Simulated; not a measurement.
# GeAs2S6K2, a composed functional: a self-consistent calculation at fixed positions

Program: an electronic-structure code (development build), plane waves with its own PAW datasets. The cell is a known structure type with other elements put in, then strained and with its atoms displaced. It was generated, and needn't be a real material.

## Input

Lengths are in Å, energies in eV and positions fractional. Keys for the starting density, mixing and convergence are left out.

```yaml
crystal:
  lattice:
    - [3.383353, 5.804931, -0.053464]
    - [-3.32669, 5.772217, -0.021966]
    - [-0.033782, -0.046707, 7.237618]
  atoms:
    - { symbol: Ge, position: [0.015567, 0.974986, 0.979855] }
    - { symbol: As, position: [0.353046, 0.337183, 0.062163] }
    - { symbol: As, position: [0.64512, 0.685391, 0.892062] }
    - { symbol: S, position: [0.10422, 0.188273, 0.261275] }
    - { symbol: S, position: [0.673703, 0.100223, 0.211542] }
    - { symbol: S, position: [0.232108, 0.641548, 0.202548] }
    - { symbol: S, position: [0.90132, 0.767997, 0.788118] }
    - { symbol: S, position: [0.355425, 0.824176, 0.768366] }
    - { symbol: S, position: [0.85312, 0.247797, 0.786137] }
    - { symbol: K, position: [0.312137, 0.342679, 0.615872] }
    - { symbol: K, position: [0.719752, 0.636536, 0.386774] }
kpoints:
  mp_grid: { grid: [3, 3, 3], shift: [0.0, 0.5, 0.0] }
magnetization:
  spin_polarized: false
scf:
  occupations: { method: fermi_dirac }
  lower_state_search: "off"
hamiltonian:
  pseudopotentials: { kind: paw }
  xc: { exchange: r2scan, correlation: pbesol }
basis:
  ecutwfc: 500
```

## Result

- Free energy: -22595.5158 eV per cell, -2054.1378 eV per atom (its zero depends on the PAW datasets)
- Energy extrapolated to zero smearing: -22595.5002 eV per cell
- Valence electrons: 98
- k-points at the start of the run: 14
- Spin: not polarised

Electrons near each atom are the smooth valence density's integral over a sphere (radii in Å: Ge 1.40, As 1.40, S 1.32, K 1.40). The spheres may overlap, only waves up to 11 Å⁻¹ are summed, and the values aren't ionic charges.

| Atom | Electrons |
|---|---|
| Ge 1 | 13.03 |
| As 2 | 14.28 |
| As 3 | 14.57 |
| S 4 | 5.14 |
| S 5 | 5.35 |
| S 6 | 5.53 |
| S 7 | 5.48 |
| S 8 | 5.78 |
| S 9 | 5.40 |
| K 10 | 7.82 |
| K 11 | 7.83 |

Long-wave Fourier components of the smooth valence density, as its integral over the cell times exp(-iG·r), in electrons:

| h k l | d, Å | Re | Im |
|---|---|---|---|
| 0 0 1 | 7.237 | 29.8 | 5.00 |
| 1 0 0 | 5.830 | -1.80 | -1.41 |
| 1 1 0 | 5.788 | -1.22 | 2.22 |
| 0 1 0 | 5.781 | -3.21 | 2.73 |
| 1 0 -1 | 4.572 | 8.50 | -2.14 |
| 1 1 -1 | 4.549 | 0.80 | 4.26 |
| 0 1 1 | 4.520 | -3.38 | 3.56 |
| 0 1 -1 | 4.513 | 18.7 | 1.10 |
| 1 0 1 | 4.508 | -4.54 | -1.99 |
| 1 1 1 | 4.492 | 19.0 | 5.14 |
| 0 0 2 | 3.619 | 3.14 | 6.43 |
| 2 1 0 | 3.359 | 35.1 | -4.83 |
| 1 -1 0 | 3.355 | 34.5 | 2.40 |
| 1 2 0 | 3.331 | 36.2 | -2.12 |

This state isn't known to be the ground state.
